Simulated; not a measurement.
# S4SbRe3, a composed functional +U: a self-consistent calculation at fixed positions

Program: an electronic-structure code (development build), plane waves with its own PAW datasets. The cell is a known structure type with other elements put in, then strained and with its atoms displaced. It was generated, and needn't be a real material.

## Input

Lengths are in Å, energies in eV and positions fractional. Keys for the starting density, mixing and convergence are left out.

```yaml
crystal:
  lattice:
    - [-0.001525, 5.493691, 0.001311]
    - [5.490761, -0.001525, -0.001406]
    - [2.746022, 2.744774, -5.481016]
  atoms:
    - { symbol: S, position: [0.625622, 0.663521, 0.25982] }
    - { symbol: S, position: [0.335228, 0.857973, 0.745324] }
    - { symbol: S, position: [0.088426, 0.150822, 0.268801] }
    - { symbol: S, position: [0.887033, 0.390478, 0.73411] }
    - { symbol: Sb, position: [0.979873, 0.974739, 0.001603] }
    - { symbol: Re, position: [0.229904, 0.748716, 0.504311] }
    - { symbol: Re, position: [0.738469, 0.269842, 0.502332] }
    - { symbol: Re, position: [0.445586, 0.484593, 0.052367] }
kpoints:
  mp_grid: { grid: [4, 4, 4], shift: [0.0, 0.0, 0.5] }
magnetization:
  spin_polarized: false
scf:
  occupations: { method: fermi_dirac, width: 0.053 }
  lower_state_search: "off"
hamiltonian:
  pseudopotentials: { kind: paw }
  xc: { exchange: pbe, correlation: pbe }
  hubbard:
    projectors: all-electron-ortho-atomic
    sites: [{ species: Re, l: d, u: 1.59, j: 0.9 }]
basis:
  ecutwfc: 420
```

## Result

- Free energy: -42687.7215 eV per cell, -5335.9652 eV per atom (its zero depends on the PAW datasets)
- Energy extrapolated to zero smearing: -42687.7001 eV per cell
- Valence electrons: 84
- k-points at the start of the run: 32
- Spin: not polarised

Electrons near each atom are the smooth valence density's integral over a sphere (radii in Å: S 1.32, Sb 1.40, Re 1.40). The spheres may overlap, only waves up to 11 Å⁻¹ are summed, and the values aren't ionic charges.

| Atom | Electrons |
|---|---|
| S 1 | 5.93 |
| S 2 | 5.72 |
| S 3 | 5.85 |
| S 4 | 5.70 |
| Sb 5 | 13.51 |
| Re 6 | 13.91 |
| Re 7 | 13.71 |
| Re 8 | 13.55 |

Eigenvalues of the Hubbard occupation matrices (for one spin):

- Re 6 5d: 0.49 0.51 0.56 0.78 0.81
- Re 7 5d: 0.49 0.51 0.53 0.80 0.81
- Re 8 5d: 0.45 0.52 0.56 0.79 0.83

Long-wave Fourier components of the smooth valence density, as its integral over the cell times exp(-iG·r), in electrons:

| h k l | d, Å | Re | Im |
|---|---|---|---|
| 0 0 1 | 5.481 | -2.09 | -3.61 |
| 1 0 0 | 4.912 | 3.02 | -2.57 |
| 1 0 1 | 4.910 | 0.68 | 1.51 |
| 0 1 1 | 4.910 | 1.31 | 3.79 |
| 0 1 0 | 4.908 | -1.96 | 1.61 |
| 1 -1 0 | 3.885 | -0.20 | 0.62 |
| 1 1 1 | 3.882 | -0.21 | 6.01 |
| 1 -1 -1 | 3.170 | 31.2 | 18.4 |
| 1 -1 1 | 3.168 | 37.1 | -9.82 |
| 1 1 2 | 3.168 | 35.0 | 11.2 |
| 1 1 0 | 3.168 | 33.9 | -3.99 |
| 1 0 -1 | 3.043 | 0.28 | -4.40 |
| 0 1 2 | 3.043 | 1.20 | 5.71 |
| 1 0 2 | 3.042 | 0.48 | 3.58 |

This state isn't known to be the ground state.
